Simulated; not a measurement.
# CrK3O8, PBE: a self-consistent calculation at fixed positions

Program: an electronic-structure code (development build), plane waves with its own PAW datasets. The cell is strained, with displaced atoms. It was generated, and needn't be a real material.

## Input

Lengths are in Å, energies in eV and positions fractional. Keys for the starting density, mixing and convergence are left out.

```yaml
crystal:
  lattice:
    - [-3.29164, 3.338127, 3.693347]
    - [3.318109, -3.280915, 3.666174]
    - [3.248635, 3.23791, -3.64278]
  atoms:
    - { symbol: Cr, position: [0.008221, 0.987022, 0.992359] }
    - { symbol: K, position: [0.514393, 0.514806, 0.007279] }
    - { symbol: K, position: [0.762345, 0.2606, 0.497688] }
    - { symbol: K, position: [0.269055, 0.754979, 0.502331] }
    - { symbol: O, position: [0.326011, 0.322503, 0.300456] }
    - { symbol: O, position: [0.703485, 0.957791, 0.002626] }
    - { symbol: O, position: [0.054346, 0.038204, 0.717979] }
    - { symbol: O, position: [0.930936, 0.672471, 0.980407] }
    - { symbol: O, position: [0.203752, 0.214635, 0.387866] }
    - { symbol: O, position: [0.788935, 0.225879, 0.985256] }
    - { symbol: O, position: [0.81517, 0.838101, 0.602752] }
    - { symbol: O, position: [0.168174, 0.77507, 0.969095] }
kpoints:
  mp_grid: { grid: [4, 4, 4], shift: [0.0, 0.5, 0.5] }
magnetization:
  spin_polarized: false
scf:
  occupations: { method: fermi_dirac }
  lower_state_search: "off"
hamiltonian:
  pseudopotentials: { kind: paw }
  xc: pbe
basis:
  ecutwfc: 420
```

## Result

- Free energy: -12521.8090 eV per cell, -1043.4841 eV per atom (its zero depends on the PAW datasets)
- Energy extrapolated to zero smearing: -12521.7410 eV per cell
- Valence electrons: 89
- k-points at the start of the run: 32
- Spin: not polarised

Electrons near each atom are the smooth valence density's integral over a sphere (radii in Å: Cr 1.40, K 1.40, O 0.95). The spheres may overlap, only waves up to 11 Å⁻¹ are summed, and the values aren't ionic charges.

| Atom | Electrons |
|---|---|
| Cr 1 | 16.37 |
| K 2 | 7.88 |
| K 3 | 7.91 |
| K 4 | 7.90 |
| O 5 | 6.15 |
| O 6 | 5.62 |
| O 7 | 5.94 |
| O 8 | 5.79 |
| O 9 | 6.16 |
| O 10 | 5.50 |
| O 11 | 5.95 |
| O 12 | 5.78 |

Long-wave Fourier components of the smooth valence density, as its integral over the cell times exp(-iG·r), in electrons:

| h k l | d, Å | Re | Im |
|---|---|---|---|
| 1 0 0 | 4.941 | 17.9 | 1.30 |
| 0 1 0 | 4.917 | 15.6 | 0.91 |
| 1 0 -1 | 4.882 | 17.6 | 0.17 |
| 0 1 -1 | 4.866 | 16.5 | 0.60 |
| 1 -1 0 | 4.677 | 16.1 | -1.56 |
| 0 0 1 | 4.616 | 14.6 | 2.23 |
| 1 1 -1 | 3.679 | 11.0 | -1.61 |
| 1 -1 1 | 3.288 | 9.66 | -4.45 |
| 1 -1 -1 | 3.283 | 7.14 | -2.41 |
| 2 0 -1 | 2.900 | 19.1 | -11.3 |
| 1 1 0 | 2.900 | 20.9 | 7.42 |
| 0 2 -1 | 2.884 | 19.2 | -9.80 |
| 1 1 -2 | 2.855 | 21.5 | 6.88 |
| 2 -1 0 | 2.753 | 0.15 | -13.4 |

This state isn't known to be the ground state.
